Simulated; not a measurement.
# Si, r2SCAN: a self-consistent calculation at fixed positions

Program: an electronic-structure code (development build), plane waves with its own PAW datasets. The system is an isolated atom, molecule or cluster in a periodic box.

## Input

Lengths are in Å, energies in eV and positions fractional. Keys for the starting density, mixing and convergence are left out.

```yaml
crystal:
  lattice:
    - [9.129034, 0.0, 0.0]
    - [0.0, 11.092649, 0.0]
    - [0.0, 0.0, 9.132738]
  atoms:
    - { symbol: Si, position: [0.135836, 0.517006, 0.207245] }
kpoints:
  mp_grid: { grid: [1, 1, 1], shift: [0.0, 0.0, 0.0] }
magnetization:
  spin_polarized: false
scf:
  occupations: { method: fermi_dirac, width: 0.0551 }
  lower_state_search: "off"
hamiltonian:
  pseudopotentials: { kind: paw }
  xc: r2scan
basis:
  ecutwfc: 500
```

## Result

- Free energy: -633.3246 eV per cell, -633.3246 eV per atom (its zero depends on the PAW datasets)
- Energy extrapolated to zero smearing: -633.2194 eV per cell
- Valence electrons: 4
- k-points at the start of the run: 1
- Spin: not polarised

Electrons near each atom are the smooth valence density's integral over a sphere (radii in Å: Si 1.40). The spheres may overlap, only waves up to 11 Å⁻¹ are summed, and the values aren't ionic charges.

| Atom | Electrons |
|---|---|
| Si 1 | 2.53 |

Long-wave Fourier components of the smooth valence density, as its integral over the cell times exp(-iG·r), in electrons:

| h k l | d, Å | Re | Im |
|---|---|---|---|
| 0 1 0 | 11.093 | -3.56 | 0.38 |
| 0 0 1 | 9.133 | 0.90 | -3.28 |
| 1 0 0 | 9.129 | 2.24 | -2.57 |
| 0 1 1 | 7.051 | -0.49 | 3.02 |
| 0 1 -1 | 7.051 | -1.12 | -2.84 |
| 1 1 0 | 7.049 | -1.75 | 2.51 |
| 1 -1 0 | 7.049 | -2.24 | 2.08 |
| 1 0 1 | 6.457 | -1.61 | -2.43 |
| 1 0 -1 | 6.457 | 2.62 | 1.26 |
| 1 1 1 | 5.580 | 1.67 | 2.02 |
| 1 1 -1 | 5.580 | -2.47 | -0.88 |
| 1 -1 1 | 5.580 | 1.20 | 2.33 |
| 1 -1 -1 | 5.580 | -2.22 | -1.38 |
| 0 2 0 | 5.546 | 2.54 | -0.55 |

This state isn't known to be the ground state.
